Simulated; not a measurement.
# PrCu2Si2, PBE with spin-orbit coupling: a self-consistent calculation at fixed positions

Program: an electronic-structure code (development build), plane waves with its own PAW datasets. The cell is a known structure type with other elements put in, at an estimated volume. It was generated, and needn't be a real material.

## Input

Lengths are in Å, energies in eV and positions fractional. Keys for the starting density, mixing and convergence are left out.

```yaml
crystal:
  lattice:
    - [2.069745, 3.584902, 0.0]
    - [-2.069745, 3.584902, 0.0]
    - [0.0, 0.0, 6.564555]
  atoms:
    - { symbol: Pr, position: [0.0, 0.0, 0.0], spin: 2, spin_axis: [0.0, 0.0, 1.0] }
    - { symbol: Cu, position: [0.3333, 0.3334, 0.6432], spin: 1, spin_axis: [0.0, 0.0, 1.0] }
    - { symbol: Cu, position: [0.6667, 0.6666, 0.3568], spin: 1, spin_axis: [0.0, 0.0, 1.0] }
    - { symbol: Si, position: [0.3333, 0.3334, 0.2617] }
    - { symbol: Si, position: [0.6667, 0.6666, 0.7383] }
kpoints:
  mp_grid: { grid: [5, 5, 3], shift: [0.0, 0.0, 0.5] }
magnetization:
  noncollinear: true
  spin_orbit: true
scf:
  occupations: { method: fermi_dirac, width: 0.0794 }
hamiltonian:
  pseudopotentials: { kind: paw_fr }
  xc: pbe
basis:
  ecutwfc: 420
```

## Result

- Free energy: -21464.6709 eV per cell, -4292.9342 eV per atom (its zero depends on the PAW datasets)
- Energy extrapolated to zero smearing: -21464.5737 eV per cell
- Valence electrons: 59
- k-points at the start of the run: 24
- Spin: spinor wavefunctions
- Total spin moment of the cell: about (0.0, 0.0, 2.0) μB

Electrons near each atom are the smooth valence density's integral over a sphere (radii in Å: Pr 1.40, Cu 1.40, Si 1.40). The spheres may overlap, only waves up to 11 Å⁻¹ are summed, and the values aren't ionic charges. The spin moments are the program's own, under a smooth weight round each atom that overlaps its neighbours', so an atom can show some of a neighbour's spin and they needn't add up to the total.

| Atom | Electrons | Spin moment (x, y, z), μB |
|---|---|---|
| Pr 1 | 10.47 | 0.00, 0.00, 1.67 |
| Cu 2 | 18.58 | 0.00, 0.00, 0.02 |
| Cu 3 | 18.58 | 0.00, 0.00, 0.02 |
| Si 4 | 3.40 | 0.00, 0.00, 0.03 |
| Si 5 | 3.40 | 0.00, 0.00, 0.03 |

Long-wave Fourier components of the smooth valence density, as the integral over the cell of the density times exp(-iG·r), in electrons:

| h k l | d, Å | Re | Im |
|---|---|---|---|
| 0 0 1 | 6.565 | -12.0 | 0.00 |
| 0 1 0 | 3.585 | -10.3 | 0.00 |
| 1 0 0 | 3.585 | -10.3 | 0.00 |
| 1 1 0 | 3.585 | -10.3 | 0.00 |
| 0 0 2 | 3.282 | -3.17 | 0.00 |
| 0 1 1 | 3.146 | 33.2 | 0.00 |
| 0 1 -1 | 3.146 | -2.85 | 0.00 |
| 1 0 1 | 3.146 | 33.2 | 0.00 |
| 1 0 -1 | 3.146 | -2.87 | 0.00 |
| 1 1 1 | 3.146 | -2.87 | 0.00 |
| 1 1 -1 | 3.146 | 33.2 | 0.00 |
| 0 1 2 | 2.421 | -14.4 | 0.00 |
| 0 1 -2 | 2.421 | 29.1 | 0.00 |
| 1 0 2 | 2.421 | -14.5 | 0.00 |

This state isn't known to be the ground state. An open f shell has many self-consistent states, and a run often ends in a higher one.
